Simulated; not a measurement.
# I2O4Sr2Bi2, r2SCAN: a self-consistent calculation at fixed positions

Program: an electronic-structure code (development build), plane waves with its own PAW datasets. The cell is strained, with displaced atoms. It was generated, and needn't be a real material.

## Input

Lengths are in Å, energies in eV and positions fractional. Keys for the starting density, mixing and convergence are left out.

```yaml
crystal:
  lattice:
    - [5.705379, -0.030127, 0.002298]
    - [2.887408, -6.792897, 0.070776]
    - [-0.002244, 0.05902, -5.66755]
  atoms:
    - { symbol: I, position: [0.724648, 0.501542, 0.745784] }
    - { symbol: I, position: [0.244273, 0.481226, 0.264542] }
    - { symbol: O, position: [0.216808, 0.018528, 0.008137] }
    - { symbol: O, position: [0.726145, 0.015397, 0.513978] }
    - { symbol: O, position: [0.757641, 0.990721, 0.984034] }
    - { symbol: O, position: [0.23768, 0.003462, 0.512075] }
    - { symbol: Sr, position: [0.403459, 0.200629, 0.753433] }
    - { symbol: Sr, position: [0.591337, 0.822414, 0.248765] }
    - { symbol: Bi, position: [0.068635, 0.848332, 0.736826] }
    - { symbol: Bi, position: [0.920614, 0.146287, 0.252443] }
kpoints:
  mp_grid: { grid: [4, 3, 3], shift: [0.5, 0.5, 0.5] }
magnetization:
  spin_polarized: false
scf:
  occupations: { method: fermi_dirac }
  lower_state_search: "off"
hamiltonian:
  pseudopotentials: { kind: paw }
  xc: r2scan
basis:
  ecutwfc: 500
```

## Result

- Free energy: -49271.7682 eV per cell, -4927.1768 eV per atom (its zero depends on the PAW datasets)
- Energy extrapolated to zero smearing: -49271.7682 eV per cell
- Valence electrons: 108
- k-points at the start of the run: 18
- Spin: not polarised

Electrons near each atom are the smooth valence density's integral over a sphere (radii in Å: I 1.40, O 0.95, Sr 1.40, Bi 1.40). The spheres may overlap, only waves up to 11 Å⁻¹ are summed, and the values aren't ionic charges.

| Atom | Electrons |
|---|---|
| I 1 | 15.18 |
| I 2 | 15.18 |
| O 3 | 5.73 |
| O 4 | 5.73 |
| O 5 | 5.73 |
| O 6 | 5.71 |
| Sr 7 | 8.18 |
| Sr 8 | 8.13 |
| Bi 9 | 12.75 |
| Bi 10 | 12.79 |

Long-wave Fourier components of the smooth valence density, as its integral over the cell times exp(-iG·r), in electrons:

| h k l | d, Å | Re | Im |
|---|---|---|---|
| 0 1 0 | 6.777 | 14.1 | -2.89 |
| 0 0 1 | 5.667 | -2.65 | 1.26 |
| 1 1 0 | 5.278 | 8.93 | 1.75 |
| 1 0 0 | 5.239 | 7.76 | 0.42 |
| 0 1 -1 | 4.392 | 7.53 | -0.01 |
| 0 1 1 | 4.303 | -5.51 | -0.37 |
| 1 1 -1 | 3.879 | -8.17 | -4.61 |
| 1 0 1 | 3.861 | -8.91 | -0.95 |
| 1 1 1 | 3.846 | 7.20 | 2.47 |
| 1 0 -1 | 3.833 | 10.3 | 3.21 |
| 1 2 0 | 3.560 | 6.53 | 0.17 |
| 1 -1 0 | 3.524 | 9.34 | 0.51 |
| 0 2 0 | 3.388 | 28.4 | 1.61 |
| 1 2 -1 | 3.037 | 44.6 | 4.21 |

This state isn't known to be the ground state.
